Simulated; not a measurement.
# Mg8Ca4, a composed functional: a self-consistent calculation at fixed positions

Program: an electronic-structure code (development build), plane waves with its own PAW datasets. The cell is a known structure type with other elements put in, at an estimated volume, with no exact symmetry. It was generated, and needn't be a real material.

## Input

Lengths are in Å, energies in eV and positions fractional. Keys for the starting density, mixing and convergence are left out.

```yaml
crystal:
  lattice:
    - [3.13358879, 5.3150285, 0.00186318]
    - [-3.06365327, 5.27465154, 0.07999472]
    - [-0.12674824, 0.07666683, 10.17132895]
  atoms:
    - { symbol: Mg, position: [0.034624, 0.014196, 0.040694] }
    - { symbol: Mg, position: [0.036015, 0.011692, 0.522893] }
    - { symbol: Mg, position: [0.879664, 0.808132, 0.306701] }
    - { symbol: Mg, position: [0.167313, 0.66001, 0.746489] }
    - { symbol: Mg, position: [0.330099, 0.881695, 0.200653] }
    - { symbol: Mg, position: [0.080014, 0.214865, 0.77969] }
    - { symbol: Mg, position: [0.756622, 0.398929, 0.233241] }
    - { symbol: Mg, position: [0.65691, 0.180066, 0.807346] }
    - { symbol: Ca, position: [0.418815, 0.311594, 0.071192] }
    - { symbol: Ca, position: [0.717035, 0.593236, 0.609868] }
    - { symbol: Ca, position: [0.342798, 0.391255, 0.465227] }
    - { symbol: Ca, position: [0.680216, 0.662935, 0.956962] }
kpoints:
  mp_grid: { grid: [4, 4, 2], shift: [0.0, 0.5, 0.0] }
magnetization:
  spin_polarized: false
scf:
  occupations: { method: fermi_dirac, width: 0.0174 }
  lower_state_search: "off"
hamiltonian:
  pseudopotentials: { kind: paw }
  xc: { exchange: { slater: 0.23, pbe: 0.77 }, correlation: pbe }
basis:
  ecutwfc: 420
```

## Result

- Free energy: -22532.0654 eV per cell, -1877.6721 eV per atom (its zero depends on the PAW datasets)
- Energy extrapolated to zero smearing: -22532.0612 eV per cell
- Valence electrons: 120
- k-points at the start of the run: 16
- Spin: not polarised

Electrons near each atom are the smooth valence density's integral over a sphere (radii in Å: Mg 1.40, Ca 1.40). The spheres may overlap, only waves up to 11 Å⁻¹ are summed, and the values aren't ionic charges.

| Atom | Electrons |
|---|---|
| Mg 1 | 9.04 |
| Mg 2 | 8.87 |
| Mg 3 | 8.84 |
| Mg 4 | 8.90 |
| Mg 5 | 9.03 |
| Mg 6 | 8.98 |
| Mg 7 | 8.94 |
| Mg 8 | 8.95 |
| Ca 9 | 8.45 |
| Ca 10 | 8.43 |
| Ca 11 | 8.37 |
| Ca 12 | 8.44 |

Long-wave Fourier components of the smooth valence density, as its integral over the cell times exp(-iG·r), in electrons:

| h k l | d, Å | Re | Im |
|---|---|---|---|
| 0 0 1 | 10.168 | 6.46 | 1.67 |
| 1 0 0 | 5.379 | 10.4 | 3.20 |
| 0 1 0 | 5.316 | 0.89 | -2.76 |
| 1 1 0 | 5.294 | 17.4 | -4.33 |
| 0 0 2 | 5.084 | -9.25 | -5.88 |
| 1 0 -1 | 4.782 | -9.59 | -3.58 |
| 0 1 1 | 4.769 | 13.3 | -9.57 |
| 1 0 1 | 4.727 | -5.87 | 8.24 |
| 1 1 1 | 4.726 | -1.91 | -7.44 |
| 1 1 -1 | 4.666 | 4.19 | -5.26 |
| 0 1 -1 | 4.655 | -1.67 | 0.08 |
| 0 1 2 | 3.729 | 5.89 | -2.47 |
| 1 0 -2 | 3.721 | 3.27 | -6.75 |
| 1 1 2 | 3.696 | -13.6 | -5.15 |

This state isn't known to be the ground state.
